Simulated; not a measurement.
# Y2Se2Ce, r2SCAN: a self-consistent calculation at fixed positions

Program: an electronic-structure code (development build), plane waves with its own PAW datasets. The cell is a known structure type with other elements put in, at an estimated volume. It was generated, and needn't be a real material.

## Input

Lengths are in Å, energies in eV and positions fractional. Keys for the starting density, mixing and convergence are left out.

```yaml
crystal:
  lattice:
    - [4.882608, 0.0, 0.0]
    - [0.0, 4.882608, 0.0]
    - [0.0, 0.0, 6.623114]
  atoms:
    - { symbol: "Y", position: [0.0, 0.5, 0.5] }
    - { symbol: "Y", position: [0.5, 0.0, 0.5] }
    - { symbol: Se, position: [0.5, 0.5, 0.24] }
    - { symbol: Se, position: [0.5, 0.5, 0.76] }
    - { symbol: Ce, position: [0.0, 0.0, 0.0] }
kpoints:
  mp_grid: { grid: [4, 4, 3], shift: [0.5, 0.5, 0.5] }
magnetization:
  spin_polarized: false
scf:
  occupations: { method: fermi_dirac }
hamiltonian:
  pseudopotentials: { kind: paw }
  xc: r2scan
basis:
  ecutwfc: 500
```

## Result

- Free energy: -25270.0271 eV per cell, -5054.0054 eV per atom (its zero depends on the PAW datasets)
- Energy extrapolated to zero smearing: -25269.7950 eV per cell
- Valence electrons: 66
- k-points at the start of the run: 24 (the crystal's symmetry wasn't imposed)
- Spin: not polarised

Electrons near each atom are the smooth valence density's integral over a sphere (radii in Å: Y 1.40, Se 1.40, Ce 1.40). The spheres may overlap, only waves up to 11 Å⁻¹ are summed, and the values aren't ionic charges.

| Atom | Electrons |
|---|---|
| Y 1 | 8.83 |
| Y 2 | 8.83 |
| Se 3 | 15.08 |
| Se 4 | 15.08 |
| Ce 5 | 9.21 |

Long-wave Fourier components of the smooth valence density, as its integral over the cell times exp(-iG·r), in electrons:

| h k l | d, Å | Re | Im |
|---|---|---|---|
| 0 0 1 | 6.623 | -7.03 | 0.00 |
| 0 1 0 | 4.883 | -19.3 | 0.00 |
| 1 0 0 | 4.883 | -19.3 | 0.00 |
| 0 1 1 | 3.930 | 4.76 | 0.00 |
| 0 1 -1 | 3.930 | 4.77 | 0.00 |
| 1 0 1 | 3.930 | 4.78 | 0.00 |
| 1 0 -1 | 3.930 | 4.78 | 0.00 |
| 1 1 0 | 3.453 | 17.7 | 0.00 |
| 1 -1 0 | 3.453 | 17.7 | 0.00 |
| 0 0 2 | 3.312 | -6.10 | 0.00 |
| 1 1 1 | 3.062 | 16.7 | 0.00 |
| 1 1 -1 | 3.062 | 16.7 | 0.00 |
| 1 -1 1 | 3.062 | 16.7 | 0.00 |
| 1 -1 -1 | 3.062 | 16.7 | 0.00 |

This state isn't known to be the ground state.
